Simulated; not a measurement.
# LaBi2O4Be, r2SCAN: a self-consistent calculation at fixed positions

Program: an electronic-structure code (development build), plane waves with its own PAW datasets. The cell is a known structure type with other elements put in, then strained and with its atoms displaced. It was generated, and needn't be a real material.

## Input

Lengths are in Å, energies in eV and positions fractional. Keys for the starting density, mixing and convergence are left out.

```yaml
crystal:
  lattice:
    - [3.765692, 0.001064, -0.003716]
    - [0.001064, 3.770806, 0.003066]
    - [-0.008969, 0.0074, 9.103849]
  atoms:
    - { symbol: La, position: [0.001432, 0.980513, 0.00476] }
    - { symbol: Bi, position: [0.486829, 0.501127, 0.737211] }
    - { symbol: Bi, position: [0.501026, 0.497852, 0.256004] }
    - { symbol: O, position: [0.483404, 0.980297, 0.849825] }
    - { symbol: O, position: [0.009729, 0.478256, 0.854398] }
    - { symbol: O, position: [0.511876, 0.011856, 0.153824] }
    - { symbol: O, position: [0.983056, 0.473921, 0.14547] }
    - { symbol: Be, position: [0.015212, 0.008407, 0.495844] }
kpoints:
  mp_grid: { grid: [5, 5, 2], shift: [0.5, 0.5, 0.0] }
magnetization:
  spin_polarized: false
scf:
  occupations: { method: fermi_dirac }
  lower_state_search: "off"
hamiltonian:
  pseudopotentials: { kind: paw }
  xc: r2scan
basis:
  ecutwfc: 500
```

## Result

- Free energy: -33453.0955 eV per cell, -4181.6369 eV per atom (its zero depends on the PAW datasets)
- Energy extrapolated to zero smearing: -33453.0506 eV per cell
- Valence electrons: 67
- k-points at the start of the run: 26
- Spin: not polarised

Electrons near each atom are the smooth valence density's integral over a sphere (radii in Å: La 1.40, Bi 1.40, O 0.95, Be 1.31). The spheres may overlap, only waves up to 11 Å⁻¹ are summed, and the values aren't ionic charges.

| Atom | Electrons |
|---|---|
| La 1 | 8.64 |
| Bi 2 | 12.93 |
| Bi 3 | 13.03 |
| O 4 | 5.84 |
| O 5 | 5.84 |
| O 6 | 5.88 |
| O 7 | 5.88 |
| Be 8 | 1.17 |

Long-wave Fourier components of the smooth valence density, as its integral over the cell times exp(-iG·r), in electrons:

| h k l | d, Å | Re | Im |
|---|---|---|---|
| 0 0 1 | 9.104 | 20.2 | -0.42 |
| 0 0 2 | 4.552 | -19.9 | -1.15 |
| 0 1 0 | 3.771 | -12.7 | -0.68 |
| 1 0 0 | 3.766 | -12.6 | -0.77 |
| 0 1 1 | 3.486 | 4.42 | -0.32 |
| 1 0 -1 | 3.482 | 3.96 | 0.14 |
| 0 1 -1 | 3.482 | 6.51 | 0.17 |
| 1 0 1 | 3.477 | 8.24 | 0.10 |
| 0 0 3 | 3.035 | -10.7 | 0.07 |
| 0 1 2 | 2.906 | 17.7 | 1.26 |
| 1 0 -2 | 2.904 | 18.6 | 0.09 |
| 0 1 -2 | 2.901 | 19.5 | 0.35 |
| 1 0 2 | 2.899 | 21.3 | 0.85 |
| 1 1 0 | 2.665 | 0.70 | -0.86 |

This state isn't known to be the ground state.
